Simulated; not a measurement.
# GaSe4Cu2Zn, PBE: a self-consistent calculation at fixed positions

Program: an electronic-structure code (development build), plane waves with its own PAW datasets. The cell is a known structure type with other elements put in, then strained and with its atoms displaced. It was generated, and needn't be a real material.

## Input

Lengths are in Å, energies in eV and positions fractional. Keys for the starting density, mixing and convergence are left out.

```yaml
crystal:
  lattice:
    - [-0.054259, 5.600613, -0.07395]
    - [5.503384, -0.054259, -0.055267]
    - [2.779642, 2.846877, -5.634205]
  atoms:
    - { symbol: Ga, position: [0.531008, 0.487252, 0.984656] }
    - { symbol: Se, position: [0.618831, 0.57595, 0.238487] }
    - { symbol: Se, position: [0.36234, 0.902705, 0.758171] }
    - { symbol: Se, position: [0.111379, 0.115044, 0.267194] }
    - { symbol: Se, position: [0.912727, 0.370507, 0.761077] }
    - { symbol: Cu, position: [0.713204, 0.252653, 0.521491], spin: 1.0 }
    - { symbol: Cu, position: [0.29132, 0.701584, 0.488207], spin: 1.0 }
    - { symbol: Zn, position: [0.040953, 0.004596, 0.992434] }
kpoints:
  mp_grid: { grid: [4, 4, 3], shift: [0.0, 0.5, 0.5] }
magnetization:
  spin_polarized: true
scf:
  occupations: { method: fermi_dirac, width: 0.0254 }
hamiltonian:
  pseudopotentials: { kind: paw }
  xc: pbe
basis:
  ecutwfc: 420
```

## Result

- Free energy: -42230.4726 eV per cell, -5278.8091 eV per atom (its zero depends on the PAW datasets)
- Energy extrapolated to zero smearing: -42230.4669 eV per cell
- Valence electrons: 127
- k-points at the start of the run: 24
- Spin: collinear, with every site's spin moment under 0.01 μB

Electrons near each atom are the smooth valence density's integral over a sphere (radii in Å: Ga 1.40, Se 1.40, Cu 1.40, Zn 1.40). The spheres may overlap, only waves up to 11 Å⁻¹ are summed, and the values aren't ionic charges.

| Atom | Electrons |
|---|---|
| Ga 1 | 12.22 |
| Se 2 | 15.30 |
| Se 3 | 15.34 |
| Se 4 | 15.08 |
| Se 5 | 15.24 |
| Cu 6 | 18.70 |
| Cu 7 | 18.60 |
| Zn 8 | 11.69 |

Long-wave Fourier components of the smooth valence density, as its integral over the cell times exp(-iG·r), in electrons:

| h k l | d, Å | Re | Im |
|---|---|---|---|
| 0 0 1 | 5.567 | -11.5 | 2.67 |
| 1 0 1 | 5.056 | 6.13 | 2.73 |
| 0 1 1 | 4.973 | 5.54 | 4.16 |
| 1 0 0 | 4.949 | -5.92 | -3.20 |
| 0 1 0 | 4.893 | -6.15 | -6.79 |
| 1 -1 0 | 3.964 | -9.79 | -3.21 |
| 1 1 1 | 3.885 | -12.1 | -16.5 |
| 1 1 2 | 3.237 | 49.1 | 44.5 |
| 1 -1 1 | 3.236 | 41.4 | -53.1 |
| 1 -1 -1 | 3.222 | 44.2 | 34.9 |
| 1 1 0 | 3.138 | 48.8 | -43.3 |
| 1 0 2 | 3.132 | -1.57 | 4.50 |
| 0 1 2 | 3.106 | -8.02 | 4.09 |
| 1 0 -1 | 3.056 | 5.23 | -0.44 |

This state isn't known to be the ground state.
